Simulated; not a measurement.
# Tm2Ir4, PBE: a self-consistent calculation at fixed positions

Program: an electronic-structure code (development build), plane waves with its own PAW datasets. The cell is a slab in vacuum. It was generated, and needn't be a real material.

## Input

Lengths are in Å, energies in eV and positions fractional. Keys for the starting density, mixing and convergence are left out.

```yaml
crystal:
  lattice:
    - [5.417809, 0.0, 0.0]
    - [2.607772, -4.737443, 0.0]
    - [0.0, 0.0, 19.91158666]
  atoms:
    - { symbol: Tm, position: [0.155668, 0.211876, 0.51295335] }
    - { symbol: Tm, position: [0.510252, 0.510062, 0.57311287] }
    - { symbol: Ir, position: [0.663873, 0.713563, 0.43645429] }
    - { symbol: Ir, position: [0.854579, 0.852457, 0.53923784] }
    - { symbol: Ir, position: [0.209629, 0.676851, 0.42688713] }
    - { symbol: Ir, position: [0.693589, 0.174559, 0.43651763] }
kpoints:
  mp_grid: { grid: [4, 4, 1], shift: [0.5, 0.5, 0.0] }
magnetization:
  spin_polarized: false
scf:
  occupations: { method: fermi_dirac }
  lower_state_search: "off"
hamiltonian:
  pseudopotentials: { kind: paw }
  xc: pbe
efield:
  axis: 3
  dipole_correction: true
basis:
  ecutwfc: 420
```

## Result

- Free energy: -73560.8568 eV per cell, -12260.1428 eV per atom (its zero depends on the PAW datasets)
- Energy extrapolated to zero smearing: -73560.3540 eV per cell
- Valence electrons: 114
- k-points at the start of the run: 8
- Spin: not polarised

Electrons near each atom are the smooth valence density's integral over a sphere (radii in Å: Tm 1.40, Ir 1.40). The spheres may overlap, only waves up to 11 Å⁻¹ are summed, and the values aren't ionic charges.

| Atom | Electrons |
|---|---|
| Tm 1 | 20.85 |
| Tm 2 | 20.82 |
| Ir 3 | 15.89 |
| Ir 4 | 15.90 |
| Ir 5 | 15.75 |
| Ir 6 | 15.87 |

Long-wave Fourier components of the smooth valence density, as its integral over the cell times exp(-iG·r), in electrons:

| h k l | d, Å | Re | Im |
|---|---|---|---|
| 0 0 1 | 19.912 | -105 | -4.53 |
| 0 0 2 | 9.956 | 81.5 | 7.28 |
| 0 0 3 | 6.637 | -49.5 | -7.17 |
| 0 0 4 | 4.978 | 16.9 | 4.18 |
| 1 0 0 | 4.746 | -8.25 | 7.28 |
| 0 1 0 | 4.737 | -9.21 | 6.69 |
| 1 1 0 | 4.660 | 11.9 | 5.81 |
| 1 0 1 | 4.617 | 7.68 | -8.66 |
| 1 0 -1 | 4.617 | 4.36 | -3.71 |
| 0 1 1 | 4.609 | 11.1 | -9.37 |
| 0 1 -1 | 4.609 | 3.14 | -0.28 |
| 1 1 1 | 4.537 | -6.08 | -2.49 |
| 1 1 -1 | 4.537 | -12.1 | -6.76 |
| 1 0 2 | 4.284 | -3.15 | 6.97 |

This state isn't known to be the ground state.
